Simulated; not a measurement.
# Fe2K2S4, r2SCAN: a self-consistent calculation at fixed positions

Program: an electronic-structure code (development build), plane waves with its own PAW datasets. The cell matches entry 1008695 of the Crystallography Open Database, at 0.974 times its volume per atom.

## Input

Lengths are in Å, energies in eV and positions fractional. Keys for the starting density, mixing and convergence are left out.

```yaml
crystal:
  lattice:
    - [3.51041123, 5.61556747, 0.0]
    - [3.51041123, -5.61556747, 0.0]
    - [2.11008331, 0.0, -4.92319065]
  atoms:
    - { symbol: Fe, position: [0.002, 0.998, 0.75] }
    - { symbol: Fe, position: [0.998, 0.002, 0.25] }
    - { symbol: K, position: [0.359, 0.641, 0.75] }
    - { symbol: K, position: [0.641, 0.359, 0.25] }
    - { symbol: S, position: [0.295, 0.077, 0.877] }
    - { symbol: S, position: [0.923, 0.705, 0.623] }
    - { symbol: S, position: [0.705, 0.923, 0.123] }
    - { symbol: S, position: [0.077, 0.295, 0.377] }
kpoints:
  mp_grid: { grid: [3, 3, 4], shift: [0.0, 0.0, 0.0] }
magnetization:
  spin_polarized: true
scf:
  occupations: { method: methfessel_paxton, width: 0.2312 }
hamiltonian:
  pseudopotentials: { kind: paw }
  xc: r2scan
basis:
  ecutwfc: 500
```

## Result

- Free energy: -15687.7752 eV per cell, -1960.9719 eV per atom (its zero depends on the PAW datasets)
- Energy extrapolated to zero smearing: -15687.7752 eV per cell
- Valence electrons: 74
- k-points at the start of the run: 19 (the crystal's symmetry wasn't imposed)
- Spin: collinear
- Total spin moment of the cell: about 0.0 μB

Electrons near each atom are the smooth valence density's integral over a sphere (radii in Å: Fe 1.40, K 1.40, S 1.32). The spheres may overlap, only waves up to 11 Å⁻¹ are summed, and the values aren't ionic charges. The spin moments are the program's own, from other spheres that don't overlap.

| Atom | Electrons | Spin moment, μB |
|---|---|---|
| Fe 1 | 16.18 | 3.00 |
| Fe 2 | 16.18 | -3.00 |
| K 3 | 7.82 | 0.00 |
| K 4 | 7.82 | 0.00 |
| S 5 | 5.52 | 0.04 |
| S 6 | 5.52 | 0.04 |
| S 7 | 5.52 | -0.04 |
| S 8 | 5.52 | -0.04 |

Long-wave Fourier components of the smooth valence density, as its integral over the cell times exp(-iG·r), in electrons:

| h k l | d, Å | Re | Im |
|---|---|---|---|
| 1 -1 0 | 5.616 | 29.4 | 0.00 |
| 1 0 0 | 5.595 | 25.1 | 0.00 |
| 0 1 0 | 5.595 | 25.1 | 0.00 |
| 1 0 1 | 4.545 | 6.41 | 0.00 |
| 0 1 1 | 4.545 | -6.41 | 0.00 |
| 1 -1 1 | 3.702 | -1.15 | 0.00 |
| 1 -1 -1 | 3.702 | 1.15 | 0.00 |
| 2 -1 0 | 3.238 | 30.8 | 0.00 |
| 1 -2 0 | 3.238 | 30.8 | 0.00 |
| 1 1 0 | 3.227 | 26.1 | 0.00 |
| 1 0 -1 | 3.194 | -15.5 | 0.00 |
| 0 1 -1 | 3.194 | 15.5 | 0.00 |
| 1 -2 -1 | 2.990 | -2.04 | 0.00 |
| 2 -1 1 | 2.990 | 2.04 | 0.00 |

This state isn't known to be the ground state.
